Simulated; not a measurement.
# Co2F6, PBE: a self-consistent calculation at fixed positions

Program: an electronic-structure code (development build), plane waves with its own PAW datasets. The cell is a known structure type with other elements put in, then strained and with its atoms displaced. It was generated, and needn't be a real material.

## Input

Lengths are in Å, energies in eV and positions fractional. Keys for the starting density, mixing and convergence are left out.

```yaml
crystal:
  lattice:
    - [4.874755, -0.059063, 0.149729]
    - [-2.488527, 4.590684, -0.137133]
    - [-2.324181, 1.487371, 4.369271]
  atoms:
    - { symbol: Co, position: [0.001332, 0.996966, 0.006759] }
    - { symbol: Co, position: [0.497645, 0.500303, 0.502178] }
    - { symbol: F, position: [0.155112, 0.256342, 0.254476] }
    - { symbol: F, position: [0.747715, 0.639922, 0.255071] }
    - { symbol: F, position: [0.343961, 0.846769, 0.255062] }
    - { symbol: F, position: [0.858653, 0.753206, 0.75248] }
    - { symbol: F, position: [0.247144, 0.347023, 0.752103] }
    - { symbol: F, position: [0.649871, 0.142646, 0.750364] }
kpoints:
  mp_grid: { grid: [5, 4, 4], shift: [0.0, 0.0, 0.5] }
magnetization:
  spin_polarized: false
scf:
  occupations: { method: fermi_dirac }
  lower_state_search: "off"
hamiltonian:
  pseudopotentials: { kind: paw }
  xc: pbe
basis:
  ecutwfc: 420
```

## Result

- Free energy: -15099.0702 eV per cell, -1887.3838 eV per atom (its zero depends on the PAW datasets)
- Energy extrapolated to zero smearing: -15098.9765 eV per cell
- Valence electrons: 76
- k-points at the start of the run: 40
- Spin: not polarised

Electrons near each atom are the smooth valence density's integral over a sphere (radii in Å: Co 1.39, F 0.96). The spheres may overlap, only waves up to 11 Å⁻¹ are summed, and the values aren't ionic charges.

| Atom | Electrons |
|---|---|
| Co 1 | 17.25 |
| Co 2 | 17.40 |
| F 3 | 6.67 |
| F 4 | 6.70 |
| F 5 | 6.66 |
| F 6 | 6.66 |
| F 7 | 6.71 |
| F 8 | 6.64 |

Long-wave Fourier components of the smooth valence density, as the integral over the cell of the density times exp(-iG·r), in electrons:

| h k l | d, Å | Re | Im |
|---|---|---|---|
| 0 0 1 | 4.458 | -0.39 | -0.39 |
| 0 1 0 | 4.351 | -0.19 | 0.23 |
| 1 0 0 | 4.102 | 0.31 | -0.78 |
| 1 -1 -1 | 4.046 | 0.43 | -0.29 |
| 1 -1 0 | 3.751 | 33.9 | -0.34 |
| 0 1 1 | 3.721 | 33.9 | 0.43 |
| 1 0 -1 | 3.527 | 33.7 | 0.52 |
| 0 1 -1 | 2.731 | 17.3 | -0.15 |
| 1 0 1 | 2.681 | 16.9 | -0.13 |
| 1 -2 -1 | 2.604 | 10.1 | 0.13 |
| 1 -1 -2 | 2.567 | 16.7 | 0.95 |
| 1 1 0 | 2.553 | 9.99 | 0.57 |
| 2 -1 -1 | 2.434 | 8.97 | 0.20 |
| 1 -1 1 | 2.346 | -0.33 | -0.71 |

This state isn't known to be the ground state. Spin polarisation was switched off, and a magnetic state may lie much lower.
